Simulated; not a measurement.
# Nd2Ru2As2O2, a composed functional: a self-consistent calculation at fixed positions

Program: an electronic-structure code (development build), plane waves with its own PAW datasets. The cell is a known structure type with other elements put in, at an estimated volume. It was generated, and needn't be a real material.

## Input

Lengths are in Å, energies in eV and positions fractional. Keys for the starting density, mixing and convergence are left out.

```yaml
crystal:
  lattice:
    - [4.13086682, 0.0, 0.0]
    - [0.0, 4.11810453, 0.0]
    - [0.0, 0.0, 8.22491778]
  atoms:
    - { symbol: Nd, position: [0.25, 0.25, 0.13183] }
    - { symbol: Nd, position: [0.75, 0.75, 0.86817] }
    - { symbol: Ru, position: [0.75, 0.25, 0.5007] }
    - { symbol: Ru, position: [0.25, 0.75, 0.4993] }
    - { symbol: As, position: [0.25, 0.25, 0.6682] }
    - { symbol: As, position: [0.75, 0.75, 0.3318] }
    - { symbol: O, position: [0.75, 0.25, 0.991] }
    - { symbol: O, position: [0.25, 0.75, 0.009] }
kpoints:
  mp_grid: { grid: [4, 5, 3], shift: [0.5, 0.5, 0.5] }
magnetization:
  spin_polarized: false
scf:
  occupations: { method: gaussian, width: 0.0846 }
  lower_state_search: "off"
hamiltonian:
  pseudopotentials: { kind: paw }
  xc: { exchange: { pbe: 0.77, b88: 0.23 }, correlation: pbe }
basis:
  ecutwfc: 420
```

## Result

- Free energy: -37297.5972 eV per cell, -4662.1996 eV per atom (its zero depends on the PAW datasets)
- Energy extrapolated to zero smearing: -37297.4992 eV per cell
- Valence electrons: 102
- k-points at the start of the run: 12
- Spin: not polarised

Electrons near each atom are the smooth valence density's integral over a sphere (radii in Å: Nd 1.40, Ru 1.40, As 1.40, O 0.95). The spheres may overlap, only waves up to 11 Å⁻¹ are summed, and the values aren't ionic charges.

| Atom | Electrons |
|---|---|
| Nd 1 | 11.58 |
| Nd 2 | 11.58 |
| Ru 3 | 15.24 |
| Ru 4 | 15.24 |
| As 5 | 14.36 |
| As 6 | 14.36 |
| O 7 | 5.69 |
| O 8 | 5.69 |

Long-wave Fourier components of the smooth valence density, as its integral over the cell times exp(-iG·r), in electrons:

| h k l | d, Å | Re | Im |
|---|---|---|---|
| 0 0 1 | 8.225 | -15.3 | 0.00 |
| 0 0 2 | 4.112 | 20.7 | 0.00 |
| 1 0 1 | 3.691 | 6.97 | 0.00 |
| 1 0 -1 | 3.691 | -6.97 | 0.00 |
| 0 1 1 | 3.682 | 8.33 | 0.00 |
| 0 1 -1 | 3.682 | -8.33 | 0.00 |
| 1 1 0 | 2.916 | -4.64 | 0.00 |
| 1 -1 0 | 2.916 | 4.64 | 0.00 |
| 1 0 2 | 2.914 | -30.2 | 0.00 |
| 1 0 -2 | 2.914 | 30.2 | 0.00 |
| 0 1 2 | 2.910 | -28.5 | 0.00 |
| 0 1 -2 | 2.910 | 28.5 | 0.00 |
| 1 1 1 | 2.749 | -7.81 | 0.00 |
| 1 1 -1 | 2.749 | -7.81 | 0.00 |

This state isn't known to be the ground state.
